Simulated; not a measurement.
# Cr2TbSi2, HSE06: a self-consistent calculation at fixed positions

Program: an electronic-structure code (development build), plane waves with its own PAW datasets. The cell is a known structure type with other elements put in, at an estimated volume. It was generated, and needn't be a real material.

## Input

Lengths are in Å, energies in eV and positions fractional. Keys for the starting density, mixing and convergence are left out.

```yaml
crystal:
  lattice:
    - [0.0, 3.96793295, 0.0]
    - [3.96793295, 0.0, 0.0]
    - [1.98396598, 1.98396598, -4.78197078]
  atoms:
    - { symbol: Cr, position: [0.75, 0.25, 0.5], spin: 3.0 }
    - { symbol: Cr, position: [0.25, 0.75, 0.5], spin: 3.0 }
    - { symbol: Tb, position: [0.0, 0.0, 0.0], spin: 6.0 }
    - { symbol: Si, position: [0.372, 0.372, 0.256], spin: 0.0 }
    - { symbol: Si, position: [0.628, 0.628, 0.744], spin: 0.0 }
kpoints:
  mp_grid: { grid: [3, 3, 2], shift: [0, 0, 0] }
magnetization:
  spin_polarized: true
scf:
  occupations: { method: fermi_dirac }
hamiltonian:
  pseudopotentials: { kind: paw }
  xc: hse06
basis:
  ecutwfc: 420
```

## Result

The hybrid ran on the mesh above. Its free energy and density were then corrected to a 5×5×4 mesh, by adding the change that a PBE run showed between the two meshes.

- Free energy: -17972.9795 eV per cell, -3594.5959 eV per atom (its zero depends on the PAW datasets)
- Valence electrons: 55
- Spin: collinear
- Total spin moment of the cell: about 6.1 μB

Electrons near each atom are the smooth valence density's integral over a sphere (radii in Å: Cr 1.40, Tb 1.40, Si 1.40). The spheres may overlap, only waves up to 11 Å⁻¹ are summed, and the values aren't ionic charges. The spin moments are the program's own, from other spheres that don't overlap.

| Atom | Electrons | Spin moment, μB |
|---|---|---|
| Cr 1 | 13.93 | 2.75 |
| Cr 2 | 13.92 | -2.78 |
| Tb 3 | 16.79 | 6.09 |
| Si 4 | 4.06 | -0.01 |
| Si 5 | 4.06 | -0.01 |

Long-wave Fourier components of the smooth valence density, as its integral over the cell times exp(-iG·r), in electrons:

| h k l | d, Å | Re | Im |
|---|---|---|---|
| 0 0 1 | 4.782 | -8.69 | 0.00 |
| 0 1 0 | 3.665 | 10.8 | 0.00 |
| 1 0 0 | 3.665 | 10.8 | 0.00 |
| 0 1 1 | 3.665 | 10.8 | 0.00 |
| 1 0 1 | 3.665 | 10.8 | 0.00 |
| 1 1 1 | 2.806 | -5.31 | 0.00 |
| 1 -1 0 | 2.806 | -5.31 | 0.00 |
| 0 1 -1 | 2.485 | 10.6 | 0.00 |
| 1 0 -1 | 2.485 | 10.6 | 0.00 |
| 0 1 2 | 2.485 | 10.6 | 0.01 |
| 1 0 2 | 2.485 | 10.6 | 0.00 |
| 1 1 0 | 2.420 | 25.3 | 0.00 |
| 1 1 2 | 2.420 | 25.3 | 0.00 |
| 1 -1 1 | 2.420 | 25.3 | 0.00 |

This state isn't known to be the ground state. A hybrid can settle in a wrong state on a partly filled d or f shell, so these values are doubtful.
